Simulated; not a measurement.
# TiAs, PBE0: a self-consistent calculation at fixed positions

Program: an electronic-structure code (development build), plane waves with its own PAW datasets. The cell is a known structure type with other elements put in, then strained and with its atoms displaced. It was generated, and needn't be a real material.

## Input

Lengths are in Å, energies in eV and positions fractional. Keys for the starting density, mixing and convergence are left out.

```yaml
crystal:
  lattice:
    - [-0.007769, 2.638297, 2.639894]
    - [2.642193, -0.010409, 2.642533]
    - [2.635362, 2.634105, -0.003578]
  atoms:
    - { symbol: Ti, position: [0.074753, 0.985345, 0.938733], spin: 1.0 }
    - { symbol: As, position: [0.456408, 0.485444, 0.566549] }
kpoints:
  mp_grid: { grid: [6, 6, 6], shift: [0, 0, 0] }
magnetization:
  spin_polarized: true
scf:
  occupations: { method: fermi_dirac, width: 0.0148 }
hamiltonian:
  pseudopotentials: { kind: paw }
  xc: pbe0
basis:
  ecutwfc: 420
```

## Result

- Free energy: -7357.5214 eV per cell, -3678.7607 eV per atom (its zero depends on the PAW datasets)
- Energy extrapolated to zero smearing: -7357.5214 eV per cell
- Valence electrons: 27
- k-points at the start of the run: 112
- Spin: collinear
- Total spin moment of the cell: about 1.0 μB

Electrons near each atom are the smooth valence density's integral over a sphere (radii in Å: Ti 1.40, As 1.40). The spheres may overlap, only waves up to 11 Å⁻¹ are summed, and the values aren't ionic charges. The spin moments are the program's own, from other spheres that don't overlap.

| Atom | Electrons | Spin moment, μB |
|---|---|---|
| Ti 1 | 10.94 | 0.78 |
| As 2 | 14.52 | -0.04 |

Long-wave Fourier components of the smooth valence density, as its integral over the cell times exp(-iG·r), in electrons:

| h k l | d, Å | Re | Im |
|---|---|---|---|
| 0 1 0 | 3.059 | -2.87 | -0.26 |
| 1 0 0 | 3.055 | -3.34 | -6.17 |
| 0 0 1 | 3.048 | -2.57 | 7.00 |
| 1 1 1 | 3.043 | -2.86 | 0.60 |
| 1 1 0 | 2.643 | 14.6 | 0.89 |
| 0 1 1 | 2.643 | 14.5 | 0.04 |
| 1 0 1 | 2.641 | 15.5 | -1.87 |
| 1 -1 0 | 1.873 | 10.3 | -1.13 |
| 0 1 -1 | 1.871 | 10.0 | 1.98 |
| 1 0 -1 | 1.869 | 7.92 | 0.99 |
| 1 2 1 | 1.868 | 11.1 | 0.70 |
| 2 1 1 | 1.866 | 10.4 | -0.49 |
| 1 1 2 | 1.863 | 9.94 | -1.34 |
| 1 -1 1 | 1.596 | -2.03 | 0.69 |

This state isn't known to be the ground state.
